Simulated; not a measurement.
# Ba4Te4Se4Ge2, PBEsol: a self-consistent calculation at fixed positions

Program: an electronic-structure code (development build), plane waves with its own PAW datasets. The cell is a slab in vacuum. It was generated, and needn't be a real material.

## Input

Lengths are in Å, energies in eV and positions fractional. Keys for the starting density, mixing and convergence are left out.

```yaml
crystal:
  lattice:
    - [6.981815, 0.0, 0.0]
    - [-3.302476, -11.024952, 0.0]
    - [0.0, 0.0, 20.62320445]
  atoms:
    - { symbol: Ba, position: [0.304729, 0.110757, 0.41631739] }
    - { symbol: Ba, position: [0.921389, 0.27511, 0.58499073] }
    - { symbol: Te, position: [0.762648, 0.793419, 0.58784291] }
    - { symbol: Te, position: [0.395287, 0.642651, 0.41215709] }
    - { symbol: Se, position: [0.083647, 0.333924, 0.44596428] }
    - { symbol: Se, position: [0.045071, 0.85682, 0.43184651] }
    - { symbol: Se, position: [0.132075, 0.064459, 0.55445644] }
    - { symbol: Se, position: [0.099658, 0.537504, 0.56478865] }
    - { symbol: Ge, position: [0.865161, 0.911682, 0.5198564] }
    - { symbol: Ge, position: [0.289762, 0.472897, 0.48903151] }
    - { symbol: Ba, position: [0.298002, 0.812002, 0.55535338] }
    - { symbol: Ba, position: [0.842721, 0.551052, 0.44872451] }
    - { symbol: Te, position: [0.675753, 0.030905, 0.47099112] }
    - { symbol: Te, position: [0.50432, 0.376276, 0.5270389] }
kpoints:
  mp_grid: { grid: [3, 2, 1], shift: [0.5, 0.5, 0.0] }
magnetization:
  spin_polarized: false
scf:
  occupations: { method: fermi_dirac, width: 0.1432 }
  lower_state_search: "off"
hamiltonian:
  pseudopotentials: { kind: paw }
  xc: pbesol
efield:
  axis: 3
  dipole_correction: true
basis:
  ecutwfc: 420
```

## Result

- Free energy: -81267.2951 eV per cell, -5804.8068 eV per atom (its zero depends on the PAW datasets)
- Energy extrapolated to zero smearing: -81267.2933 eV per cell
- Valence electrons: 196
- k-points at the start of the run: 3
- Spin: not polarised

Electrons near each atom are the smooth valence density's integral over a sphere (radii in Å: Ba 1.40, Te 1.40, Se 1.40, Ge 1.40). The spheres may overlap, only waves up to 11 Å⁻¹ are summed, and the values aren't ionic charges.

| Atom | Electrons |
|---|---|
| Ba 1 | 7.38 |
| Ba 2 | 7.38 |
| Te 3 | 14.77 |
| Te 4 | 14.20 |
| Se 5 | 15.45 |
| Se 6 | 15.10 |
| Se 7 | 15.16 |
| Se 8 | 15.23 |
| Ge 9 | 14.23 |
| Ge 10 | 13.98 |
| Ba 11 | 7.37 |
| Ba 12 | 7.39 |
| Te 13 | 14.30 |
| Te 14 | 14.41 |

Long-wave Fourier components of the smooth valence density, as its integral over the cell times exp(-iG·r), in electrons:

| h k l | d, Å | Re | Im |
|---|---|---|---|
| 0 0 1 | 20.623 | -180 | 0.57 |
| 0 1 0 | 11.025 | -1.80 | 10.9 |
| 0 0 2 | 10.312 | 136 | -1.13 |
| 0 1 1 | 9.723 | 1.33 | -5.86 |
| 0 1 -1 | 9.723 | 1.83 | -9.98 |
| 0 1 2 | 7.531 | -0.33 | -3.23 |
| 0 1 -2 | 7.531 | -1.69 | 3.58 |
| 0 0 3 | 6.874 | -79.8 | 1.64 |
| 1 0 0 | 6.688 | 29.5 | -19.9 |
| 1 -1 0 | 6.623 | 26.6 | 24.8 |
| 1 0 1 | 6.362 | -36.4 | 24.9 |
| 1 0 -1 | 6.362 | -17.1 | 11.2 |
| 1 -1 1 | 6.306 | -24.0 | -19.8 |
| 1 -1 -1 | 6.306 | -25.7 | -25.8 |

This state isn't known to be the ground state.
